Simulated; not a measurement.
# NaBiCs2Cl6, r2SCAN: a self-consistent calculation at fixed positions

Program: an electronic-structure code (development build), plane waves with its own PAW datasets. The cell is strained, with displaced atoms. It was generated, and needn't be a real material.

## Input

Lengths are in Å, energies in eV and positions fractional. Keys for the starting density, mixing and convergence are left out.

```yaml
crystal:
  lattice:
    - [0.09047, 5.471223, 5.484531]
    - [5.363556, 0.109986, 5.465015]
    - [5.407735, 5.495886, 0.065807]
  atoms:
    - { symbol: Na, position: [0.002629, 0.000645, 0.996292] }
    - { symbol: Bi, position: [0.510877, 0.497136, 0.491162] }
    - { symbol: Cs, position: [0.255836, 0.246244, 0.250873] }
    - { symbol: Cs, position: [0.750332, 0.749883, 0.746902] }
    - { symbol: Cl, position: [0.755968, 0.254872, 0.248897] }
    - { symbol: Cl, position: [0.25781, 0.748262, 0.250276] }
    - { symbol: Cl, position: [0.251627, 0.745108, 0.748561] }
    - { symbol: Cl, position: [0.748067, 0.252101, 0.744774] }
    - { symbol: Cl, position: [0.25416, 0.252952, 0.738652] }
    - { symbol: Cl, position: [0.751685, 0.746822, 0.242995] }
kpoints:
  mp_grid: { grid: [3, 3, 3], shift: [0.0, 0.0, 0.5] }
magnetization:
  spin_polarized: false
scf:
  occupations: { method: fermi_dirac }
  lower_state_search: "off"
hamiltonian:
  pseudopotentials: { kind: paw }
  xc: r2scan
basis:
  ecutwfc: 500
```

## Result

- Free energy: -31791.3050 eV per cell, -3179.1305 eV per atom (its zero depends on the PAW datasets)
- Energy extrapolated to zero smearing: -31791.3050 eV per cell
- Valence electrons: 84
- k-points at the start of the run: 14
- Spin: not polarised

Electrons near each atom are the smooth valence density's integral over a sphere (radii in Å: Na 1.40, Bi 1.40, Cs 1.40, Cl 1.28). The spheres may overlap, only waves up to 11 Å⁻¹ are summed, and the values aren't ionic charges.

| Atom | Electrons |
|---|---|
| Na 1 | 8.29 |
| Bi 2 | 12.58 |
| Cs 3 | 6.67 |
| Cs 4 | 6.67 |
| Cl 5 | 6.25 |
| Cl 6 | 6.23 |
| Cl 7 | 6.24 |
| Cl 8 | 6.23 |
| Cl 9 | 6.23 |
| Cl 10 | 6.23 |

Long-wave Fourier components of the smooth valence density, as the integral over the cell of the density times exp(-iG·r), in electrons:

| h k l | d, Å | Re | Im |
|---|---|---|---|
| 1 1 1 | 6.341 | -5.21 | -0.03 |
| 0 0 1 | 6.240 | -4.79 | -0.46 |
| 1 0 0 | 6.200 | -4.74 | 0.65 |
| 0 1 0 | 6.172 | -4.82 | -0.23 |
| 1 1 0 | 5.441 | 18.8 | -0.96 |
| 1 0 1 | 5.427 | 18.9 | 0.36 |
| 0 1 1 | 5.339 | 18.8 | 1.52 |
| 2 1 1 | 3.873 | 16.4 | -1.25 |
| 1 1 2 | 3.854 | 16.3 | 1.72 |
| 1 2 1 | 3.827 | 16.3 | 0.04 |
| 0 1 -1 | 3.813 | 16.2 | 0.10 |
| 1 0 -1 | 3.795 | 16.1 | -1.02 |
| 1 -1 0 | 3.759 | 16.0 | -0.98 |
| 2 1 2 | 3.308 | -1.89 | 0.14 |

This state isn't known to be the ground state.
